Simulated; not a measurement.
# Mo4Zr2, a composed functional: a self-consistent calculation at fixed positions

Program: an electronic-structure code (development build), plane waves with its own PAW datasets. The cell is strained, with displaced atoms. It was generated, and needn't be a real material.

## Input

Lengths are in Å, energies in eV and positions fractional. Keys for the starting density, mixing and convergence are left out.

```yaml
crystal:
  lattice:
    - [-0.031729, 3.731112, 3.791597]
    - [3.812082, -0.038746, 3.798613]
    - [3.813438, 3.739484, -0.040102]
  atoms:
    - { symbol: Mo, position: [0.637158, 0.617612, 0.625525] }
    - { symbol: Mo, position: [0.117024, 0.610339, 0.637761] }
    - { symbol: Mo, position: [0.628795, 0.629575, 0.109306] }
    - { symbol: Mo, position: [0.613562, 0.136317, 0.620064] }
    - { symbol: Zr, position: [0.006341, 0.985376, 0.008203] }
    - { symbol: Zr, position: [0.285565, 0.22623, 0.25266] }
kpoints:
  mp_grid: { grid: [3, 2, 2], shift: [0, 0, 0] }
magnetization:
  spin_polarized: false
scf:
  occupations: { method: fermi_dirac }
hamiltonian:
  pseudopotentials: { kind: paw }
  xc:
    exchange: pbe
    correlation: pbe
    exx: { coeff: 0.343, omega: 0.154 }
basis:
  ecutwfc: 420
```

## Result

The hybrid ran on the mesh above. Its free energy and density were then corrected to a 4×4×4 mesh, by adding the change that a PBE run showed between the two meshes.

- Free energy: -28208.8933 eV per cell, -4701.4822 eV per atom (its zero depends on the PAW datasets)
- Valence electrons: 80
- k-points at the start of the run: 8
- Spin: not polarised

Electrons near each atom are the smooth valence density's integral over a sphere (radii in Å: Mo 1.40, Zr 1.40). The spheres may overlap, only waves up to 11 Å⁻¹ are summed, and the values aren't ionic charges.

| Atom | Electrons |
|---|---|
| Mo 1 | 12.87 |
| Mo 2 | 12.84 |
| Mo 3 | 12.85 |
| Mo 4 | 12.84 |
| Zr 5 | 9.89 |
| Zr 6 | 9.91 |

Long-wave Fourier components of the smooth valence density, as its integral over the cell times exp(-iG·r), in electrons:

| h k l | d, Å | Re | Im |
|---|---|---|---|
| 0 0 1 | 4.406 | -5.45 | 7.09 |
| 0 1 0 | 4.404 | -6.51 | 5.91 |
| 1 0 0 | 4.393 | -7.65 | 6.82 |
| 1 1 1 | 4.344 | -4.33 | -7.66 |
| 0 1 1 | 3.828 | 0.31 | -0.70 |
| 1 1 0 | 3.815 | -2.16 | 0.85 |
| 1 0 1 | 3.754 | -0.03 | 1.12 |
| 1 0 -1 | 2.714 | 10.2 | -1.24 |
| 0 1 -1 | 2.693 | 9.97 | 4.64 |
| 1 -1 0 | 2.691 | 9.76 | -4.03 |
| 1 2 1 | 2.691 | 10.0 | 2.14 |
| 1 1 2 | 2.670 | 10.0 | -1.22 |
| 2 1 1 | 2.659 | 9.71 | -0.91 |
| 1 -1 -1 | 2.312 | 12.5 | 11.8 |

This state isn't known to be the ground state.
